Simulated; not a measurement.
# CH4, PBE: a self-consistent calculation at fixed positions

Program: an electronic-structure code (development build), plane waves with its own PAW datasets. The system is an isolated atom, molecule or cluster in a periodic box.

## Input

Lengths are in Å, energies in eV and positions fractional. Keys for the starting density, mixing and convergence are left out.

```yaml
crystal:
  lattice:
    - [11.994565, 0.0, 0.0]
    - [0.0, 12.03311, 0.0]
    - [0.0, 0.0, 12.000795]
  atoms:
    - { symbol: C, position: [0.503045387, 0.485566029, 0.483197477] }
    - { symbol: H, position: [0.47601726, 0.567872017, 0.453994716] }
    - { symbol: H, position: [0.532156971, 0.494915273, 0.566708415] }
    - { symbol: H, position: [0.433516631, 0.432127983, 0.481266005] }
    - { symbol: H, position: [0.566483369, 0.456648611, 0.433291585] }
kpoints:
  mp_grid: { grid: [1, 1, 1], shift: [0.0, 0.0, 0.0] }
magnetization:
  spin_polarized: true
scf:
  occupations: { method: fermi_dirac }
hamiltonian:
  pseudopotentials: { kind: paw }
  xc: pbe
total_charge: 1
basis:
  ecutwfc: 420
```

## Result

- Free energy: -303.3570 eV per cell, -60.6714 eV per atom (its zero depends on the PAW datasets)
- Energy extrapolated to zero smearing: -303.3144 eV per cell
- Valence electrons: 7
- k-points at the start of the run: 1
- Spin: collinear
- Total spin moment of the cell: about 1.0 μB

Electrons near each atom are the smooth valence density's integral over a sphere (radii in Å: C 1.06, H 0.66). The spheres may overlap, only waves up to 11 Å⁻¹ are summed, and the values aren't ionic charges. The spin moments are the program's own, from other spheres that don't overlap.

| Atom | Electrons | Spin moment, μB |
|---|---|---|
| C 1 | 4.51 | 0.11 |
| H 2 | 0.69 | 0.16 |
| H 3 | 0.80 | 0.07 |
| H 4 | 0.85 | 0.04 |
| H 5 | 0.92 | 0.01 |

Long-wave Fourier components of the smooth valence density, as its integral over the cell times exp(-iG·r), in electrons:

| h k l | d, Å | Re | Im |
|---|---|---|---|
| 0 1 0 | 12.033 | -6.65 | -0.62 |
| 0 0 1 | 12.001 | -6.64 | -0.71 |
| 1 0 0 | 11.995 | -6.65 | 0.13 |
| 0 1 1 | 8.497 | 6.22 | 1.24 |
| 0 1 -1 | 8.497 | 6.40 | -0.07 |
| 1 1 0 | 8.495 | 6.34 | 0.42 |
| 1 -1 0 | 8.495 | 6.32 | -0.71 |
| 1 0 1 | 8.484 | 6.33 | 0.56 |
| 1 0 -1 | 8.484 | 6.30 | -0.76 |
| 1 1 1 | 6.934 | -5.94 | -1.06 |
| 1 1 -1 | 6.934 | -6.08 | 0.21 |
| 1 -1 1 | 6.934 | -6.10 | 0.07 |
| 1 -1 -1 | 6.934 | -5.90 | 1.24 |
| 0 2 0 | 6.017 | 5.71 | 1.12 |

This state isn't known to be the ground state.
